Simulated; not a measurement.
# SeLa, r2SCAN: a self-consistent calculation at fixed positions

Program: an electronic-structure code (development build), plane waves with its own PAW datasets. The cell is a known structure type with other elements put in, at an estimated volume. It was generated, and needn't be a real material.

## Input

Lengths are in Å, energies in eV and positions fractional. Keys for the starting density, mixing and convergence are left out.

```yaml
crystal:
  lattice:
    - [0.0, 3.18802, 3.18802]
    - [3.18802, 0.0, 3.18802]
    - [3.18802, 3.18802, 0.0]
  atoms:
    - { symbol: Se, position: [0.0, 0.0, 0.0] }
    - { symbol: La, position: [0.25, 0.25, 0.25] }
kpoints:
  mp_grid: { grid: [5, 5, 5], shift: [0.0, 0.0, 0.0] }
magnetization:
  spin_polarized: false
scf:
  occupations: { method: fermi_dirac }
  lower_state_search: "off"
hamiltonian:
  pseudopotentials: { kind: paw }
  xc: r2scan
basis:
  ecutwfc: 500
```

## Result

- Free energy: -11745.7997 eV per cell, -5872.8998 eV per atom (its zero depends on the PAW datasets)
- Energy extrapolated to zero smearing: -11745.7672 eV per cell
- Valence electrons: 27
- k-points at the start of the run: 10
- Spin: not polarised

Electrons near each atom are the smooth valence density's integral over a sphere (radii in Å: Se 1.40, La 1.40). The spheres may overlap, only waves up to 11 Å⁻¹ are summed, and the values aren't ionic charges.

| Atom | Electrons |
|---|---|
| Se 1 | 15.37 |
| La 2 | 8.32 |

Long-wave Fourier components of the smooth valence density, as the integral over the cell of the density times exp(-iG·r), in electrons:

| h k l | d, Å | Re | Im |
|---|---|---|---|
| 0 1 0 | 3.681 | 12.3 | -5.39 |
| 1 0 0 | 3.681 | 12.3 | -5.39 |
| 0 0 1 | 3.681 | 12.3 | -5.39 |
| 1 1 1 | 3.681 | 12.3 | 5.39 |
| 0 1 1 | 3.188 | 7.03 | 0.00 |
| 1 0 1 | 3.188 | 7.03 | 0.00 |
| 1 1 0 | 3.188 | 7.03 | 0.00 |
| 0 1 -1 | 2.254 | 10.9 | 0.00 |
| 1 0 -1 | 2.254 | 10.9 | 0.00 |
| 1 2 1 | 2.254 | 10.9 | 0.00 |
| 1 -1 0 | 2.254 | 10.9 | 0.00 |
| 2 1 1 | 2.254 | 10.9 | 0.00 |
| 1 1 2 | 2.254 | 10.9 | 0.00 |
| 0 2 1 | 1.922 | 7.41 | 1.17 |

This state isn't known to be the ground state.
